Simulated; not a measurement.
# F12BrClAu2, PBE: a self-consistent calculation at fixed positions

Program: an electronic-structure code (development build), plane waves with its own PAW datasets. The cell is a crystal's, with a point defect. It was generated, and needn't be a real material.

## Input

Lengths are in Å, energies in eV and positions fractional. Keys for the starting density, mixing and convergence are left out.

```yaml
crystal:
  lattice:
    - [5.474719, -0.053465, -0.046736]
    - [-0.057558, 5.899267, -0.012016]
    - [-1.819904, -0.000619, 8.606352]
  atoms:
    - { symbol: F, position: [0.340286, 0.046403, 0.274509] }
    - { symbol: F, position: [0.650101, 0.575973, 0.701028] }
    - { symbol: F, position: [0.812766, 0.892087, 0.416093] }
    - { symbol: F, position: [0.170211, 0.39514, 0.567982] }
    - { symbol: F, position: [0.734314, 0.463574, 0.383642] }
    - { symbol: F, position: [0.266558, 0.963407, 0.618476] }
    - { symbol: F, position: [0.267256, 0.010802, 0.958763] }
    - { symbol: F, position: [0.702828, 0.518322, 0.044652] }
    - { symbol: F, position: [0.181657, 0.433157, 0.944408] }
    - { symbol: F, position: [0.813454, 0.90217, 0.072009] }
    - { symbol: Br, position: [0.443545, 0.254692, 0.673722] }
    - { symbol: Cl, position: [0.522117, 0.749976, 0.328657] }
    - { symbol: Au, position: [0.278289, 0.246414, 0.094163] }
    - { symbol: Au, position: [0.749299, 0.734151, 0.898781] }
    - { symbol: F, position: [0.229395, 0.554788, 0.217287] }
    - { symbol: F, position: [0.788955, 0.054549, 0.777995] }
kpoints:
  mp_grid: { grid: [4, 3, 2], shift: [0.0, 0.0, 0.0] }
magnetization:
  spin_polarized: false
scf:
  occupations: { method: fermi_dirac, width: 0.1168 }
  lower_state_search: "off"
hamiltonian:
  pseudopotentials: { kind: paw }
  xc: pbe
total_charge: -1
basis:
  ecutwfc: 420
```

## Result

- Free energy: -39837.2529 eV per cell, -2489.8283 eV per atom (its zero depends on the PAW datasets)
- Energy extrapolated to zero smearing: -39837.1180 eV per cell
- Valence electrons: 137
- k-points at the start of the run: 14
- Spin: not polarised

Electrons near each atom are the smooth valence density's integral over a sphere (radii in Å: F 0.96, Br 1.40, Cl 1.28, Au 1.40). The spheres may overlap, only waves up to 11 Å⁻¹ are summed, and the values aren't ionic charges.

| Atom | Electrons |
|---|---|
| F 1 | 6.69 |
| F 2 | 6.69 |
| F 3 | 6.58 |
| F 4 | 6.63 |
| F 5 | 6.53 |
| F 6 | 6.58 |
| F 7 | 6.74 |
| F 8 | 6.71 |
| F 9 | 6.87 |
| F 10 | 6.78 |
| Br 11 | 6.26 |
| Cl 12 | 6.13 |
| Au 13 | 18.75 |
| Au 14 | 18.48 |
| F 15 | 6.61 |
| F 16 | 6.60 |

Long-wave Fourier components of the smooth valence density, as its integral over the cell times exp(-iG·r), in electrons:

| h k l | d, Å | Re | Im |
|---|---|---|---|
| 0 0 1 | 8.590 | 25.9 | -1.13 |
| 0 1 0 | 5.898 | -1.62 | 2.99 |
| 1 0 0 | 5.346 | -10.7 | -0.77 |
| 1 0 -1 | 5.053 | 18.9 | -4.06 |
| 0 1 -1 | 4.872 | 4.28 | -2.15 |
| 0 1 1 | 4.853 | -5.50 | 2.16 |
| 0 0 2 | 4.295 | 9.97 | -1.43 |
| 1 0 1 | 4.155 | -13.0 | 1.37 |
| 1 -1 0 | 4.001 | 40.8 | -5.77 |
| 1 1 0 | 3.922 | -38.5 | -4.60 |
| 1 -1 -1 | 3.869 | 22.2 | -5.75 |
| 1 1 -1 | 3.807 | -22.0 | 2.04 |
| 1 0 -2 | 3.768 | 44.6 | -4.37 |
| 0 1 -2 | 3.479 | 21.6 | -4.09 |

This state isn't known to be the ground state.
